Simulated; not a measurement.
# TlC, a composed functional: a self-consistent calculation at fixed positions

Program: an electronic-structure code (development build), plane waves with its own PAW datasets. The cell matches entry 4031661 of the Crystallography Open Database, at 0.989 times its volume per atom.

## Input

Lengths are in Å, energies in eV and positions fractional. Keys for the starting density, mixing and convergence are left out.

```yaml
crystal:
  lattice:
    - [3.97882443, 0.0, 0.0]
    - [0.0, 3.97882443, 0.0]
    - [0.0, 0.0, 3.97882443]
  atoms:
    - { symbol: Tl, position: [0.0, 0.0, 0.0] }
    - { symbol: C, position: [0.5, 0.5, 0.5] }
kpoints:
  mp_grid: { grid: [5, 5, 5], shift: [0.0, 0.0, 0.0] }
magnetization:
  spin_polarized: false
scf:
  occupations: { method: gaussian, width: 0.0647 }
  lower_state_search: "off"
hamiltonian:
  pseudopotentials: { kind: paw }
  xc: { exchange: r2scan, correlation: pbe }
basis:
  ecutwfc: 500
```

## Result

- Free energy: -11701.2788 eV per cell, -5850.6394 eV per atom (its zero depends on the PAW datasets)
- Energy extrapolated to zero smearing: -11701.2725 eV per cell
- Valence electrons: 17
- k-points at the start of the run: 10
- Spin: not polarised

Electrons near each atom are the smooth valence density's integral over a sphere (radii in Å: Tl 1.40, C 1.06). The spheres may overlap, only waves up to 11 Å⁻¹ are summed, and the values aren't ionic charges.

| Atom | Electrons |
|---|---|
| Tl 1 | 11.05 |
| C 2 | 2.92 |

Long-wave Fourier components of the smooth valence density, as its integral over the cell times exp(-iG·r), in electrons:

| h k l | d, Å | Re | Im |
|---|---|---|---|
| 0 0 1 | 3.979 | 5.92 | 0.00 |
| 0 1 0 | 3.979 | 5.92 | 0.00 |
| 1 0 0 | 3.979 | 5.92 | 0.00 |
| 0 1 1 | 2.813 | 8.39 | 0.00 |
| 0 1 -1 | 2.813 | 8.39 | 0.00 |
| 1 0 1 | 2.813 | 8.39 | 0.00 |
| 1 0 -1 | 2.813 | 8.39 | 0.00 |
| 1 1 0 | 2.813 | 8.39 | 0.00 |
| 1 -1 0 | 2.813 | 8.39 | 0.00 |
| 1 1 1 | 2.297 | 3.62 | 0.00 |
| 1 1 -1 | 2.297 | 3.62 | 0.00 |
| 1 -1 1 | 2.297 | 3.62 | 0.00 |
| 1 -1 -1 | 2.297 | 3.62 | 0.00 |
| 0 0 2 | 1.989 | 4.83 | 0.00 |

This state isn't known to be the ground state.
